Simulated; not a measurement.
# Lu6Hg2Fe, r2SCAN: a self-consistent calculation at fixed positions

Program: an electronic-structure code (development build), plane waves with its own PAW datasets. The cell is a known structure type with other elements put in, then strained and with its atoms displaced. It was generated, and needn't be a real material.

## Input

Lengths are in Å, energies in eV and positions fractional. Keys for the starting density, mixing and convergence are left out.

```yaml
crystal:
  lattice:
    - [7.693559, 0.189645, -0.128065]
    - [-3.682542, 6.396899, 0.155221]
    - [-0.065966, 0.054238, 4.143595]
  atoms:
    - { symbol: Lu, position: [0.611731, 0.993856, 0.479406] }
    - { symbol: Lu, position: [0.386444, 0.380734, 0.497227] }
    - { symbol: Lu, position: [0.000429, 0.600567, 0.487022] }
    - { symbol: Hg, position: [0.329071, 0.675802, 0.997739] }
    - { symbol: Hg, position: [0.667616, 0.335681, 0.996283] }
    - { symbol: Lu, position: [0.239822, 0.004937, 0.980843] }
    - { symbol: Lu, position: [0.768845, 0.765649, 0.987153] }
    - { symbol: Lu, position: [0.997237, 0.240392, 0.001341] }
    - { symbol: Fe, position: [0.992873, 0.998866, 0.497404] }
kpoints:
  mp_grid: { grid: [3, 3, 4], shift: [0.0, 0.0, 0.5] }
magnetization:
  spin_polarized: false
scf:
  occupations: { method: gaussian, width: 0.2028 }
  lower_state_search: "off"
hamiltonian:
  pseudopotentials: { kind: paw }
  xc: r2scan
basis:
  ecutwfc: 500
```

## Result

- Free energy: -120604.9130 eV per cell, -13400.5459 eV per atom (its zero depends on the PAW datasets)
- Energy extrapolated to zero smearing: -120604.8160 eV per cell
- Valence electrons: 206
- k-points at the start of the run: 18
- Spin: not polarised

Electrons near each atom are the smooth valence density's integral over a sphere (radii in Å: Lu 1.40, Hg 1.40, Fe 1.40). The spheres may overlap, only waves up to 11 Å⁻¹ are summed, and the values aren't ionic charges.

| Atom | Electrons |
|---|---|
| Lu 1 | 22.83 |
| Lu 2 | 22.81 |
| Lu 3 | 22.83 |
| Hg 4 | 18.86 |
| Hg 5 | 18.86 |
| Lu 6 | 23.04 |
| Lu 7 | 23.05 |
| Lu 8 | 23.07 |
| Fe 9 | 15.89 |

Long-wave Fourier components of the smooth valence density, as its integral over the cell times exp(-iG·r), in electrons:

| h k l | d, Å | Re | Im |
|---|---|---|---|
| 1 0 0 | 6.762 | 12.6 | 0.52 |
| 0 1 0 | 6.484 | 11.7 | -1.23 |
| 1 -1 0 | 6.468 | 9.24 | 0.45 |
| 0 0 1 | 4.141 | 17.7 | -0.34 |
| 1 1 0 | 3.851 | -2.96 | 8.12 |
| 2 -1 0 | 3.842 | -1.77 | -4.47 |
| 1 -2 0 | 3.688 | 5.36 | 11.9 |
| 1 -1 -1 | 3.557 | 0.42 | -6.17 |
| 1 0 -1 | 3.555 | 3.48 | -0.36 |
| 0 1 1 | 3.535 | 4.86 | 1.71 |
| 1 0 1 | 3.508 | 7.45 | 0.16 |
| 0 1 -1 | 3.446 | 6.26 | -0.29 |
| 1 -1 1 | 3.422 | 6.96 | 1.70 |
| 2 0 0 | 3.381 | 4.01 | 3.37 |

This state isn't known to be the ground state.
